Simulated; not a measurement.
# Cr6Os2, r2SCAN: a self-consistent calculation at fixed positions

Program: an electronic-structure code (development build), plane waves with its own PAW datasets. The cell is a slab in vacuum. It was generated, and needn't be a real material.

## Input

Lengths are in Å, energies in eV and positions fractional. Keys for the starting density, mixing and convergence are left out.

```yaml
crystal:
  lattice:
    - [4.87005, 0.0, 0.0]
    - [0.016963, -4.723085, 0.0]
    - [0.0, 0.0, 21.03418041]
  atoms:
    - { symbol: Cr, position: [0.228717, 0.466992, 0.52332897] }
    - { symbol: Cr, position: [0.500865, 0.004067, 0.47529576] }
    - { symbol: Cr, position: [0.675943, 0.545344, 0.54473237] }
    - { symbol: Cr, position: [0.414737, 0.044927, 0.59589583] }
    - { symbol: Cr, position: [0.970111, 0.759287, 0.42059175] }
    - { symbol: Cr, position: [0.984589, 0.274836, 0.43208738] }
    - { symbol: Os, position: [0.970811, 0.970012, 0.53603803] }
    - { symbol: Os, position: [0.498267, 0.489369, 0.40410417] }
kpoints:
  mp_grid: { grid: [4, 4, 1], shift: [0.5, 0.5, 0.0] }
magnetization:
  spin_polarized: false
scf:
  occupations: { method: fermi_dirac, width: 0.014 }
  lower_state_search: "off"
hamiltonian:
  pseudopotentials: { kind: paw }
  xc: r2scan
efield:
  axis: 3
  dipole_correction: true
basis:
  ecutwfc: 500
```

## Result

- Free energy: -43076.0480 eV per cell, -5384.5060 eV per atom (its zero depends on the PAW datasets)
- Energy extrapolated to zero smearing: -43076.0443 eV per cell
- Valence electrons: 116
- k-points at the start of the run: 8
- Spin: not polarised

Electrons near each atom are the smooth valence density's integral over a sphere (radii in Å: Cr 1.40, Os 1.40). The spheres may overlap, only waves up to 11 Å⁻¹ are summed, and the values aren't ionic charges.

| Atom | Electrons |
|---|---|
| Cr 1 | 13.55 |
| Cr 2 | 13.26 |
| Cr 3 | 13.34 |
| Cr 4 | 13.05 |
| Cr 5 | 13.37 |
| Cr 6 | 13.56 |
| Os 7 | 14.83 |
| Os 8 | 14.53 |

Long-wave Fourier components of the smooth valence density, as its integral over the cell times exp(-iG·r), in electrons:

| h k l | d, Å | Re | Im |
|---|---|---|---|
| 0 0 1 | 21.034 | -105 | -6.22 |
| 0 0 2 | 10.517 | 77.3 | 9.47 |
| 0 0 3 | 7.011 | -41.2 | -8.18 |
| 0 0 4 | 5.258 | 8.05 | 2.71 |
| 1 0 0 | 4.870 | -2.35 | -1.55 |
| 1 0 1 | 4.745 | 3.93 | -4.18 |
| 1 0 -1 | 4.745 | -2.17 | 6.60 |
| 0 1 0 | 4.723 | -1.17 | -1.06 |
| 0 1 1 | 4.608 | 1.65 | 10.6 |
| 0 1 -1 | 4.608 | -0.24 | -8.89 |
| 1 0 2 | 4.419 | -2.23 | 8.75 |
| 1 0 -2 | 4.419 | 7.34 | -9.65 |
| 0 1 2 | 4.309 | -0.65 | -15.1 |
| 0 1 -2 | 4.309 | 1.50 | 14.2 |

This state isn't known to be the ground state.
